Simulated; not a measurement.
# Mo2Al2B2, a composed functional: a self-consistent calculation at fixed positions

Program: an electronic-structure code (development build), plane waves with its own PAW datasets. The cell is strained, with displaced atoms. It was generated, and needn't be a real material.

## Input

Lengths are in Å, energies in eV and positions fractional. Keys for the starting density, mixing and convergence are left out.

```yaml
crystal:
  lattice:
    - [3.166461, -0.016324, -0.006009]
    - [1.618754, -7.004079, 0.123355]
    - [0.005812, 0.056159, -2.942298]
  atoms:
    - { symbol: Mo, position: [0.391987, 0.175561, 0.7409] }
    - { symbol: Mo, position: [0.572508, 0.824231, 0.246662] }
    - { symbol: Al, position: [0.215656, 0.605082, 0.738113] }
    - { symbol: Al, position: [0.783953, 0.405922, 0.236235] }
    - { symbol: B, position: [0.954583, 0.068494, 0.245602] }
    - { symbol: B, position: [0.018105, 0.941301, 0.720862] }
kpoints:
  mp_grid: { grid: [6, 3, 6], shift: [0.5, 0.5, 0.0] }
magnetization:
  spin_polarized: false
scf:
  occupations: { method: fermi_dirac, width: 0.1112 }
  lower_state_search: "off"
hamiltonian:
  pseudopotentials: { kind: paw }
  xc: { exchange: r2scan, correlation: pbe }
basis:
  ecutwfc: 500
```

## Result

- Free energy: -11330.3552 eV per cell, -1888.3925 eV per atom (its zero depends on the PAW datasets)
- Energy extrapolated to zero smearing: -11330.3331 eV per cell
- Valence electrons: 40
- k-points at the start of the run: 54
- Spin: not polarised

Electrons near each atom are the smooth valence density's integral over a sphere (radii in Å: Mo 1.40, Al 1.40, B 1.15). The spheres may overlap, only waves up to 11 Å⁻¹ are summed, and the values aren't ionic charges.

| Atom | Electrons |
|---|---|
| Mo 1 | 13.20 |
| Mo 2 | 13.19 |
| Al 3 | 2.71 |
| Al 4 | 2.65 |
| B 5 | 3.59 |
| B 6 | 3.60 |

Long-wave Fourier components of the smooth valence density, as the integral over the cell of the density times exp(-iG·r), in electrons:

| h k l | d, Å | Re | Im |
|---|---|---|---|
| 0 1 0 | 6.992 | 12.3 | -0.01 |
| 0 2 0 | 3.496 | -7.71 | -0.21 |
| 1 1 0 | 3.095 | -10.3 | -1.42 |
| 1 0 0 | 3.081 | -10.3 | -1.27 |
| 0 0 1 | 2.941 | -0.50 | -0.03 |
| 0 1 -1 | 2.748 | -11.5 | 0.32 |
| 0 1 1 | 2.675 | 10.6 | 0.37 |
| 1 2 0 | 2.632 | 2.40 | 0.20 |
| 1 -1 0 | 2.607 | 2.84 | 0.36 |
| 0 3 0 | 2.331 | -10.3 | -0.09 |
| 0 2 -1 | 2.293 | -7.53 | 0.13 |
| 0 2 1 | 2.210 | 7.04 | 0.28 |
| 1 0 1 | 2.140 | 5.31 | 0.83 |
| 1 1 -1 | 2.136 | 5.10 | 0.38 |

This state isn't known to be the ground state.
